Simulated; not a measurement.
# Ca2Mo2O8, PBE with spin-orbit coupling: a self-consistent calculation at fixed positions

Program: an electronic-structure code (development build), plane waves with its own PAW datasets. The cell is strained, with displaced atoms. It was generated, and needn't be a real material.

## Input

Lengths are in Å, energies in eV and positions fractional. Keys for the starting density, mixing and convergence are left out.

```yaml
crystal:
  lattice:
    - [-2.60036123, 5.33004241, 2.54425303]
    - [2.46855968, -5.35133966, 2.54392024]
    - [2.56851423, 5.33645113, -2.5896851]
  atoms:
    - { symbol: Ca, position: [0.62566328, 0.25340792, 0.86328126] }
    - { symbol: Ca, position: [0.39661624, 0.75019545, 0.14175934] }
    - { symbol: Mo, position: [0.11876374, 0.24857453, 0.36709422] }
    - { symbol: Mo, position: [0.85522472, 0.7415702, 0.62783833] }
    - { symbol: O, position: [0.17453745, 0.08777438, 0.82841861] }
    - { symbol: O, position: [0.74215526, 0.376957, 0.55483665] }
    - { symbol: O, position: [0.81775779, 0.90974793, 0.16713909] }
    - { symbol: O, position: [0.25473394, 0.63095261, 0.44732089] }
    - { symbol: O, position: [0.08463504, 0.34677879, 0.69924252] }
    - { symbol: O, position: [0.41368122, 0.22574179, 0.25036144] }
    - { symbol: O, position: [0.96573155, 0.69068635, 0.29250679] }
    - { symbol: O, position: [0.61052554, 0.81871336, 0.77680517] }
kpoints:
  mp_grid: { grid: [4, 5, 4], shift: [0.0, 0.0, 0.5] }
magnetization:
  noncollinear: true
  spin_orbit: true
scf:
  occupations: { method: gaussian, width: 0.0956 }
hamiltonian:
  pseudopotentials: { kind: paw_fr }
  xc: pbe
total_charge: 1
basis:
  ecutwfc: 420
```

## Result

- Free energy: -18101.1603 eV per cell, -1508.4300 eV per atom (its zero depends on the PAW datasets)
- Energy extrapolated to zero smearing: -18101.1478 eV per cell
- Valence electrons: 95
- k-points at the start of the run: 40
- Spin: spinor wavefunctions, with every site's spin moment under 0.01 μB

Electrons near each atom are the smooth valence density's integral over a sphere (radii in Å: Ca 1.40, Mo 1.40, O 0.95). The spheres may overlap, only waves up to 11 Å⁻¹ are summed, and the values aren't ionic charges.

| Atom | Electrons |
|---|---|
| Ca 1 | 8.56 |
| Ca 2 | 8.64 |
| Mo 3 | 15.89 |
| Mo 4 | 15.58 |
| O 5 | 6.03 |
| O 6 | 6.00 |
| O 7 | 6.22 |
| O 8 | 5.97 |
| O 9 | 5.76 |
| O 10 | 5.68 |
| O 11 | 5.64 |
| O 12 | 5.80 |

Long-wave Fourier components of the smooth valence density, as its integral over the cell times exp(-iG·r), in electrons:

| h k l | d, Å | Re | Im |
|---|---|---|---|
| 1 -1 1 | 5.333 | 1.99 | 0.78 |
| 0 1 -1 | 4.607 | 10.8 | 0.59 |
| 1 0 0 | 4.576 | 8.08 | 1.04 |
| 1 -1 0 | 4.564 | 8.91 | 1.49 |
| 0 0 1 | 4.542 | -11.6 | -0.39 |
| 1 0 -1 | 3.642 | -1.37 | 1.26 |
| 0 1 0 | 3.517 | -0.87 | 0.35 |
| 0 1 -2 | 3.010 | -28.5 | -1.46 |
| 2 -1 0 | 3.006 | 26.8 | 0.48 |
| 1 -2 1 | 2.950 | 29.6 | 0.33 |
| 1 -2 2 | 2.926 | -7.21 | -0.64 |
| 1 0 1 | 2.922 | -24.2 | 0.72 |
| 2 -2 1 | 2.913 | 5.71 | 2.20 |
| 2 -1 1 | 2.902 | -6.03 | -1.13 |

A later search on this cell and these settings reached a state 2.9 meV per atom lower, so the state above isn't the ground state.
